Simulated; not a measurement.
# HoSb3, PBE: a self-consistent calculation at fixed positions

Program: an electronic-structure code (development build), plane waves with its own PAW datasets. The cell is a known structure type with other elements put in, at an estimated volume. It was generated, and needn't be a real material.

## Input

Lengths are in Å, energies in eV and positions fractional. Keys for the starting density, mixing and convergence are left out.

```yaml
crystal:
  lattice:
    - [4.744122, 0.0, 0.0]
    - [0.0, 4.744122, 0.0]
    - [0.0, 0.0, 4.744122]
  atoms:
    - { symbol: Ho, position: [0.0, 0.0, 0.0] }
    - { symbol: Sb, position: [0.0, 0.5, 0.5] }
    - { symbol: Sb, position: [0.5, 0.0, 0.5] }
    - { symbol: Sb, position: [0.5, 0.5, 0.0] }
kpoints:
  mp_grid: { grid: [4, 4, 4], shift: [0.0, 0.0, 0.0] }
magnetization:
  spin_polarized: false
scf:
  occupations: { method: methfessel_paxton, width: 0.1621 }
  lower_state_search: "off"
hamiltonian:
  pseudopotentials: { kind: paw }
  xc: pbe
basis:
  ecutwfc: 420
```

## Result

- Free energy: -30772.0185 eV per cell, -7693.0046 eV per atom (its zero depends on the PAW datasets)
- Energy extrapolated to zero smearing: -30772.0007 eV per cell
- Valence electrons: 66
- k-points at the start of the run: 10
- Spin: not polarised

Electrons near each atom are the smooth valence density's integral over a sphere (radii in Å: Ho 1.40, Sb 1.40). The spheres may overlap, only waves up to 11 Å⁻¹ are summed, and the values aren't ionic charges.

| Atom | Electrons |
|---|---|
| Ho 1 | 18.95 |
| Sb 2 | 13.04 |
| Sb 3 | 13.04 |
| Sb 4 | 13.04 |

Long-wave Fourier components of the smooth valence density, as its integral over the cell times exp(-iG·r), in electrons:

| h k l | d, Å | Re | Im |
|---|---|---|---|
| 0 0 1 | 4.744 | 5.34 | 0.00 |
| 0 1 0 | 4.744 | 5.34 | 0.00 |
| 1 0 0 | 4.744 | 5.34 | 0.00 |
| 0 1 1 | 3.355 | 4.85 | 0.00 |
| 0 1 -1 | 3.355 | 4.85 | 0.00 |
| 1 0 1 | 3.355 | 4.85 | 0.00 |
| 1 0 -1 | 3.355 | 4.85 | 0.00 |
| 1 1 0 | 3.355 | 4.85 | 0.00 |
| 1 -1 0 | 3.355 | 4.85 | 0.00 |
| 1 1 1 | 2.739 | 37.2 | 0.00 |
| 1 1 -1 | 2.739 | 37.2 | 0.00 |
| 1 -1 1 | 2.739 | 37.2 | 0.00 |
| 1 -1 -1 | 2.739 | 37.2 | 0.00 |
| 0 0 2 | 2.372 | 32.5 | 0.00 |

This state isn't known to be the ground state.
